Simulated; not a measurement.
# Si4Re4La2, a composed functional: a self-consistent calculation at fixed positions

Program: an electronic-structure code (development build), plane waves with its own PAW datasets. The cell is strained, with displaced atoms. It was generated, and needn't be a real material.

## Input

Lengths are in Å, energies in eV and positions fractional. Keys for the starting density, mixing and convergence are left out.

```yaml
crystal:
  lattice:
    - [-0.001798, 4.168879, 0.002408]
    - [4.250099, -0.001838, 0.003811]
    - [2.114686, 2.077411, -10.597488]
  atoms:
    - { symbol: Si, position: [0.550975, 0.361468, 0.285028] }
    - { symbol: Si, position: [0.388419, 0.618736, 0.714449] }
    - { symbol: Re, position: [0.923455, 0.735443, 0.565109] }
    - { symbol: Re, position: [0.027944, 0.292676, 0.419332] }
    - { symbol: Re, position: [0.462784, 0.242157, 0.582116] }
    - { symbol: Re, position: [0.553602, 0.775326, 0.411865] }
    - { symbol: La, position: [0.145579, 0.909979, 0.156288] }
    - { symbol: La, position: [0.899063, 0.129561, 0.816528] }
    - { symbol: Si, position: [0.707892, 0.460508, 0.057003] }
    - { symbol: Si, position: [0.250482, 0.54024, 0.910843] }
kpoints:
  mp_grid: { grid: [5, 4, 2], shift: [0.0, 0.0, 0.5] }
magnetization:
  spin_polarized: false
scf:
  occupations: { method: fermi_dirac }
  lower_state_search: "off"
hamiltonian:
  pseudopotentials: { kind: paw }
  xc: { exchange: rpbe, correlation: pbe }
basis:
  ecutwfc: 420
```

## Result

- Free energy: -58601.8236 eV per cell, -5860.1824 eV per atom (its zero depends on the PAW datasets)
- Energy extrapolated to zero smearing: -58601.7447 eV per cell
- Valence electrons: 98
- k-points at the start of the run: 20
- Spin: not polarised

Electrons near each atom are the smooth valence density's integral over a sphere (radii in Å: Si 1.40, Re 1.40, La 1.40). The spheres may overlap, only waves up to 11 Å⁻¹ are summed, and the values aren't ionic charges.

| Atom | Electrons |
|---|---|
| Si 1 | 3.84 |
| Si 2 | 4.09 |
| Re 3 | 13.86 |
| Re 4 | 13.83 |
| Re 5 | 13.83 |
| Re 6 | 13.84 |
| La 7 | 8.25 |
| La 8 | 8.38 |
| Si 9 | 3.36 |
| Si 10 | 3.66 |

Long-wave Fourier components of the smooth valence density, as its integral over the cell times exp(-iG·r), in electrons:

| h k l | d, Å | Re | Im |
|---|---|---|---|
| 0 0 1 | 10.601 | -35.5 | -0.22 |
| 0 0 2 | 5.300 | 16.7 | 1.17 |
| 0 1 0 | 4.169 | 1.08 | -1.21 |
| 0 1 1 | 4.166 | 8.51 | -1.11 |
| 1 0 0 | 4.091 | 4.17 | 2.14 |
| 1 0 1 | 4.090 | 0.70 | -3.91 |
| 0 1 -1 | 3.645 | -1.72 | 0.14 |
| 0 1 2 | 3.639 | -1.07 | 0.16 |
| 1 0 -1 | 3.592 | 6.50 | -4.86 |
| 1 0 2 | 3.589 | -4.10 | 5.15 |
| 0 0 3 | 3.534 | -10.4 | -2.95 |
| 0 1 -2 | 3.005 | -6.59 | 3.75 |
| 0 1 3 | 2.999 | -5.76 | -2.00 |
| 1 -1 0 | 2.977 | 6.52 | 0.73 |

This state isn't known to be the ground state.
